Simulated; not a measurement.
# B, PBE: a self-consistent calculation at fixed positions

Program: an electronic-structure code (development build), plane waves with its own PAW datasets. The system is an isolated atom, molecule or cluster in a periodic box.

## Input

Lengths are in Å, energies in eV and positions fractional. Keys for the starting density, mixing and convergence are left out.

```yaml
crystal:
  lattice:
    - [5.949703, 0.0, 0.0]
    - [0.0, 8.388629, 0.0]
    - [0.0, 0.0, 9.0191]
  atoms:
    - { symbol: B, position: [0.981798, 0.70752, 0.01133] }
kpoints:
  mp_grid: { grid: [1, 1, 1], shift: [0.0, 0.0, 0.0] }
magnetization:
  spin_polarized: false
scf:
  occupations: { method: fermi_dirac }
  lower_state_search: "off"
hamiltonian:
  pseudopotentials: { kind: paw }
  xc: pbe
basis:
  ecutwfc: 420
```

## Result

- Free energy: -149.4829 eV per cell, -149.4829 eV per atom (its zero depends on the PAW datasets)
- Energy extrapolated to zero smearing: -149.3510 eV per cell
- Valence electrons: 3
- k-points at the start of the run: 1
- Spin: not polarised

Electrons near each atom are the smooth valence density's integral over a sphere (radii in Å: B 1.15). The spheres may overlap, only waves up to 11 Å⁻¹ are summed, and the values aren't ionic charges.

| Atom | Electrons |
|---|---|
| B 1 | 1.87 |

Long-wave Fourier components of the smooth valence density, as its integral over the cell times exp(-iG·r), in electrons:

| h k l | d, Å | Re | Im |
|---|---|---|---|
| 0 0 1 | 9.019 | 2.64 | -0.19 |
| 0 1 0 | 8.389 | -0.69 | 2.51 |
| 0 1 1 | 6.143 | -0.45 | 2.27 |
| 0 1 -1 | 6.143 | -0.77 | 2.18 |
| 1 0 0 | 5.950 | 2.32 | 0.27 |
| 1 0 1 | 4.966 | 2.09 | 0.09 |
| 1 0 -1 | 4.966 | 2.05 | 0.39 |
| 1 1 0 | 4.853 | -0.76 | 1.91 |
| 1 -1 0 | 4.853 | -0.31 | -2.03 |
| 0 0 2 | 4.510 | 1.86 | -0.27 |
| 1 1 1 | 4.274 | -0.56 | 1.75 |
| 1 1 -1 | 4.274 | -0.80 | 1.65 |
| 1 -1 1 | 4.274 | -0.41 | -1.79 |
| 1 -1 -1 | 4.274 | -0.15 | -1.83 |

This state isn't known to be the ground state.
